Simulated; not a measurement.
# Fe2Rb2Br6, r2SCAN: a self-consistent calculation at fixed positions

Program: an electronic-structure code (development build), plane waves with its own PAW datasets. The cell is a known structure type with other elements put in, then strained and with its atoms displaced. It was generated, and needn't be a real material.

## Input

Lengths are in Å, energies in eV and positions fractional. Keys for the starting density, mixing and convergence are left out.

```yaml
crystal:
  lattice:
    - [7.476006, 0.136296, -0.036833]
    - [-3.619967, 6.328155, -0.107176]
    - [-0.031225, -0.12294, 6.313887]
  atoms:
    - { symbol: Fe, position: [0.98622, 0.010826, 0.009748] }
    - { symbol: Fe, position: [0.996756, 0.998859, 0.494838] }
    - { symbol: Rb, position: [0.315691, 0.65658, 0.766003] }
    - { symbol: Rb, position: [0.657658, 0.310418, 0.241626] }
    - { symbol: Br, position: [0.173056, 0.333178, 0.26835] }
    - { symbol: Br, position: [0.865934, 0.190537, 0.761289] }
    - { symbol: Br, position: [0.662656, 0.825485, 0.257119] }
    - { symbol: Br, position: [0.82602, 0.655132, 0.729981] }
    - { symbol: Br, position: [0.161639, 0.829831, 0.233303] }
    - { symbol: Br, position: [0.323363, 0.169249, 0.73903] }
kpoints:
  mp_grid: { grid: [3, 3, 3], shift: [0.0, 0.5, 0.5] }
magnetization:
  spin_polarized: false
scf:
  occupations: { method: gaussian, width: 0.0641 }
  lower_state_search: "off"
hamiltonian:
  pseudopotentials: { kind: paw }
  xc: r2scan
basis:
  ecutwfc: 500
```

## Result

- Free energy: -32293.5312 eV per cell, -3229.3531 eV per atom (its zero depends on the PAW datasets)
- Energy extrapolated to zero smearing: -32293.5312 eV per cell
- Valence electrons: 92
- k-points at the start of the run: 14
- Spin: not polarised

Electrons near each atom are the smooth valence density's integral over a sphere (radii in Å: Fe 1.40, Rb 1.40, Br 1.40). The spheres may overlap, only waves up to 11 Å⁻¹ are summed, and the values aren't ionic charges.

| Atom | Electrons |
|---|---|
| Fe 1 | 15.11 |
| Fe 2 | 15.15 |
| Rb 3 | 7.43 |
| Rb 4 | 7.43 |
| Br 5 | 6.10 |
| Br 6 | 6.12 |
| Br 7 | 6.09 |
| Br 8 | 6.07 |
| Br 9 | 6.09 |
| Br 10 | 6.08 |

Long-wave Fourier components of the smooth valence density, as its integral over the cell times exp(-iG·r), in electrons:

| h k l | d, Å | Re | Im |
|---|---|---|---|
| 1 0 0 | 6.555 | 29.1 | 0.13 |
| 0 1 0 | 6.389 | 26.7 | -2.00 |
| 1 -1 0 | 6.350 | 27.7 | 2.63 |
| 0 0 1 | 6.310 | 0.04 | -1.36 |
| 1 0 -1 | 4.610 | -3.30 | -0.17 |
| 0 1 -1 | 4.580 | 1.94 | 2.52 |
| 1 -1 1 | 4.503 | -4.09 | 1.28 |
| 1 0 1 | 4.484 | 2.75 | 1.11 |
| 1 -1 -1 | 4.450 | 0.14 | 3.06 |
| 0 1 1 | 4.405 | -1.54 | -3.65 |
| 1 1 0 | 3.760 | 27.2 | 0.58 |
| 2 -1 0 | 3.736 | 27.3 | 4.20 |
| 1 -2 0 | 3.644 | 26.8 | 1.93 |
| 1 1 -1 | 3.286 | 0.55 | 1.29 |

This state isn't known to be the ground state.
